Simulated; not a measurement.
# SnB2O6MgCo, PBE: a self-consistent calculation at fixed positions

Program: an electronic-structure code (development build), plane waves with its own PAW datasets. The cell is a crystal's, with a point defect. It was generated, and needn't be a real material.

## Input

Lengths are in Å, energies in eV and positions fractional. Keys for the starting density, mixing and convergence are left out.

```yaml
crystal:
  lattice:
    - [2.448809, 4.371081, -0.008875]
    - [-2.522991, 4.413909, -0.006555]
    - [-2.500717, 1.476157, 5.283032]
  atoms:
    - { symbol: Sn, position: [0.514511, 0.000859, 0.49578], spin: 0.0 }
    - { symbol: B, position: [0.275842, 0.45595, 0.814943], spin: 0.0 }
    - { symbol: B, position: [0.731261, 0.547982, 0.185455], spin: 0.0 }
    - { symbol: O, position: [0.522694, 0.243628, 0.735353], spin: 0.0 }
    - { symbol: O, position: [0.236728, 0.788322, 0.734167], spin: 0.0 }
    - { symbol: O, position: [0.984509, 0.488455, 0.740775], spin: 0.0 }
    - { symbol: O, position: [0.479913, 0.747648, 0.2678], spin: 0.0 }
    - { symbol: O, position: [0.779899, 0.219775, 0.259574], spin: 0.0 }
    - { symbol: O, position: [0.020678, 0.501697, 0.268111], spin: 0.0 }
    - { symbol: Mg, position: [0.005621, 0.998716, 0.001955], spin: 0.0 }
    - { symbol: Co, position: [0.096106, 0.791513, 0.461612], spin: 3.0 }
kpoints:
  mp_grid: { grid: [4, 5, 4], shift: [0.0, 0.5, 0.0] }
magnetization:
  spin_polarized: true
scf:
  occupations: { method: fermi_dirac }
hamiltonian:
  pseudopotentials: { kind: paw }
  xc: pbe
total_charge: 1
basis:
  ecutwfc: 420
```

## Result

- Free energy: -16799.9730 eV per cell, -1527.2703 eV per atom (its zero depends on the PAW datasets)
- Energy extrapolated to zero smearing: -16799.9083 eV per cell
- Valence electrons: 82
- k-points at the start of the run: 42
- Spin: collinear
- Total spin moment of the cell: about 2.4 μB

Electrons near each atom are the smooth valence density's integral over a sphere (radii in Å: Sn 1.40, B 1.15, O 0.95, Mg 1.40, Co 1.39). The spheres may overlap, only waves up to 11 Å⁻¹ are summed, and the values aren't ionic charges. The spin moments are the program's own, from other spheres that don't overlap.

| Atom | Electrons | Spin moment, μB |
|---|---|---|
| Sn 1 | 12.03 | -0.03 |
| B 2 | 4.87 | -0.01 |
| B 3 | 4.89 | 0.01 |
| O 4 | 5.78 | 0.03 |
| O 5 | 5.84 | 0.07 |
| O 6 | 5.78 | 0.05 |
| O 7 | 5.79 | 0.03 |
| O 8 | 5.93 | 0.03 |
| O 9 | 5.77 | 0.02 |
| Mg 10 | 8.96 | 0.01 |
| Co 11 | 17.90 | 1.82 |

Long-wave Fourier components of the smooth valence density, as its integral over the cell times exp(-iG·r), in electrons:

| h k l | d, Å | Re | Im |
|---|---|---|---|
| 0 0 1 | 5.284 | -18.6 | -3.95 |
| 1 1 0 | 4.236 | 9.60 | 9.12 |
| 0 1 1 | 4.202 | -1.32 | -14.3 |
| 1 0 0 | 4.143 | 10.7 | -7.55 |
| 1 1 1 | 3.836 | -1.62 | -12.2 |
| 0 1 0 | 3.821 | 9.95 | 13.0 |
| 1 0 -1 | 3.780 | -2.45 | 9.73 |
| 1 1 -1 | 2.948 | 12.3 | -6.34 |
| 0 1 2 | 2.931 | 20.4 | 12.1 |
| 1 0 1 | 2.909 | 11.7 | 3.21 |
| 0 0 2 | 2.642 | -1.35 | 5.91 |
| 1 1 2 | 2.566 | 3.08 | 10.6 |
| 0 1 -1 | 2.565 | -6.99 | -10.3 |
| 1 0 -2 | 2.554 | 3.85 | -9.33 |

This state isn't known to be the ground state.
